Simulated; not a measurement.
# ReF6Rb2, PBEsol with spin-orbit coupling: a self-consistent calculation at fixed positions

Program: an electronic-structure code (development build), plane waves with its own PAW datasets. The cell is strained, with displaced atoms. It was generated, and needn't be a real material.

## Input

Lengths are in Å, energies in eV and positions fractional. Keys for the starting density, mixing and convergence are left out.

```yaml
crystal:
  lattice:
    - [2.970751, 5.099029, 0.014809]
    - [-2.911202, 5.064648, 0.002772]
    - [0.009476, 0.007991, 4.644785]
  atoms:
    - { symbol: Re, position: [0.99956, 0.015858, 0.993802] }
    - { symbol: F, position: [0.324073, 0.830029, 0.213435] }
    - { symbol: F, position: [0.846613, 0.306046, 0.206813] }
    - { symbol: F, position: [0.844738, 0.848012, 0.231363] }
    - { symbol: F, position: [0.155782, 0.172506, 0.770523] }
    - { symbol: F, position: [0.15642, 0.684165, 0.785571] }
    - { symbol: F, position: [0.683085, 0.170695, 0.781113] }
    - { symbol: Rb, position: [0.329402, 0.331746, 0.301167] }
    - { symbol: Rb, position: [0.679755, 0.657541, 0.690585] }
kpoints:
  mp_grid: { grid: [4, 4, 4], shift: [0.5, 0.5, 0.0] }
magnetization:
  noncollinear: true
  spin_orbit: true
scf:
  occupations: { method: fermi_dirac }
hamiltonian:
  pseudopotentials: { kind: paw_fr }
  xc: pbesol
basis:
  ecutwfc: 420
```

## Result

- Free energy: -22005.5769 eV per cell, -2445.0641 eV per atom (its zero depends on the PAW datasets)
- Energy extrapolated to zero smearing: -22005.4654 eV per cell
- Valence electrons: 75
- k-points at the start of the run: 32
- Spin: spinor wavefunctions, with every site's spin moment under 0.01 μB

Electrons near each atom are the smooth valence density's integral over a sphere (radii in Å: Re 1.40, F 0.96, Rb 1.40). The spheres may overlap, only waves up to 11 Å⁻¹ are summed, and the values aren't ionic charges.

| Atom | Electrons |
|---|---|
| Re 1 | 14.84 |
| F 2 | 6.73 |
| F 3 | 6.84 |
| F 4 | 6.72 |
| F 5 | 6.76 |
| F 6 | 6.74 |
| F 7 | 6.75 |
| Rb 8 | 7.47 |
| Rb 9 | 7.47 |

Long-wave Fourier components of the smooth valence density, as its integral over the cell times exp(-iG·r), in electrons:

| h k l | d, Å | Re | Im |
|---|---|---|---|
| 1 0 0 | 5.117 | 14.7 | 0.20 |
| 1 1 0 | 5.082 | 14.2 | -0.77 |
| 0 1 0 | 5.065 | 12.9 | -1.90 |
| 0 0 1 | 4.645 | 14.3 | 0.45 |
| 1 0 1 | 3.448 | 12.4 | 0.56 |
| 1 1 1 | 3.434 | 13.0 | -1.21 |
| 1 0 -1 | 3.430 | 11.5 | -1.04 |
| 0 1 -1 | 3.426 | 10.0 | -0.37 |
| 1 1 -1 | 3.423 | 13.4 | -0.95 |
| 0 1 1 | 3.420 | 13.3 | -2.17 |
| 2 1 0 | 2.950 | 5.55 | 0.41 |
| 1 -1 0 | 2.941 | 5.44 | 1.64 |
| 1 2 0 | 2.921 | 5.33 | -0.68 |
| 2 0 0 | 2.558 | -10.7 | 0.63 |

A later search on this cell and these settings reached a state 62 meV per atom lower, so the state above isn't the ground state.
